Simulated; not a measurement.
# B2Co3Hf, PBE: a self-consistent calculation at fixed positions

Program: an electronic-structure code (development build), plane waves with its own PAW datasets. The cell matches entry 1511014 of the Crystallography Open Database, at 0.974 times its volume per atom.

## Input

Lengths are in Å, energies in eV and positions fractional. Keys for the starting density, mixing and convergence are left out.

```yaml
crystal:
  lattice:
    - [2.398558, 4.154422, 0.0]
    - [-2.398558, 4.154422, 0.0]
    - [0.0, 0.0, 3.0091]
  atoms:
    - { symbol: B, position: [0.3333, 0.3334, 0.0] }
    - { symbol: B, position: [0.6666, 0.6667, 0.0] }
    - { symbol: Co, position: [0.5, 0.5, 0.5] }
    - { symbol: Co, position: [0.5, 0.0, 0.5] }
    - { symbol: Co, position: [0.0, 0.5, 0.5] }
    - { symbol: Hf, position: [0.0, 0.0, 0.0] }
kpoints:
  mp_grid: { grid: [4, 4, 6], shift: [0.0, 0.0, 0.5] }
magnetization:
  spin_polarized: false
scf:
  occupations: { method: fermi_dirac }
  lower_state_search: "off"
hamiltonian:
  pseudopotentials: { kind: paw }
  xc: pbe
basis:
  ecutwfc: 420
```

## Result

- Free energy: -31415.1164 eV per cell, -5235.8527 eV per atom (its zero depends on the PAW datasets)
- Energy extrapolated to zero smearing: -31415.0659 eV per cell
- Valence electrons: 83
- k-points at the start of the run: 21
- Spin: not polarised

Electrons near each atom are the smooth valence density's integral over a sphere (radii in Å: B 1.15, Co 1.39, Hf 1.40). The spheres may overlap, only waves up to 11 Å⁻¹ are summed, and the values aren't ionic charges.

| Atom | Electrons |
|---|---|
| B 1 | 3.22 |
| B 2 | 3.22 |
| Co 3 | 17.67 |
| Co 4 | 17.67 |
| Co 5 | 17.67 |
| Hf 6 | 24.03 |

Long-wave Fourier components of the smooth valence density, as its integral over the cell times exp(-iG·r), in electrons:

| h k l | d, Å | Re | Im |
|---|---|---|---|
| 0 1 0 | 4.154 | 4.24 | 0.00 |
| 1 0 0 | 4.154 | 4.24 | 0.00 |
| 1 1 0 | 4.154 | 4.24 | 0.00 |
| 0 0 1 | 3.009 | -17.8 | 0.00 |
| 0 1 1 | 2.437 | 25.0 | 0.00 |
| 0 1 -1 | 2.437 | 25.0 | 0.00 |
| 1 0 1 | 2.437 | 25.0 | 0.00 |
| 1 0 -1 | 2.437 | 25.0 | 0.00 |
| 1 1 1 | 2.437 | 25.0 | 0.00 |
| 1 1 -1 | 2.437 | 25.0 | 0.00 |
| 1 -1 0 | 2.399 | 5.28 | 0.00 |
| 1 2 0 | 2.399 | 5.28 | 0.00 |
| 2 1 0 | 2.399 | 5.28 | 0.00 |
| 0 2 0 | 2.077 | 41.6 | 0.00 |

This state isn't known to be the ground state.
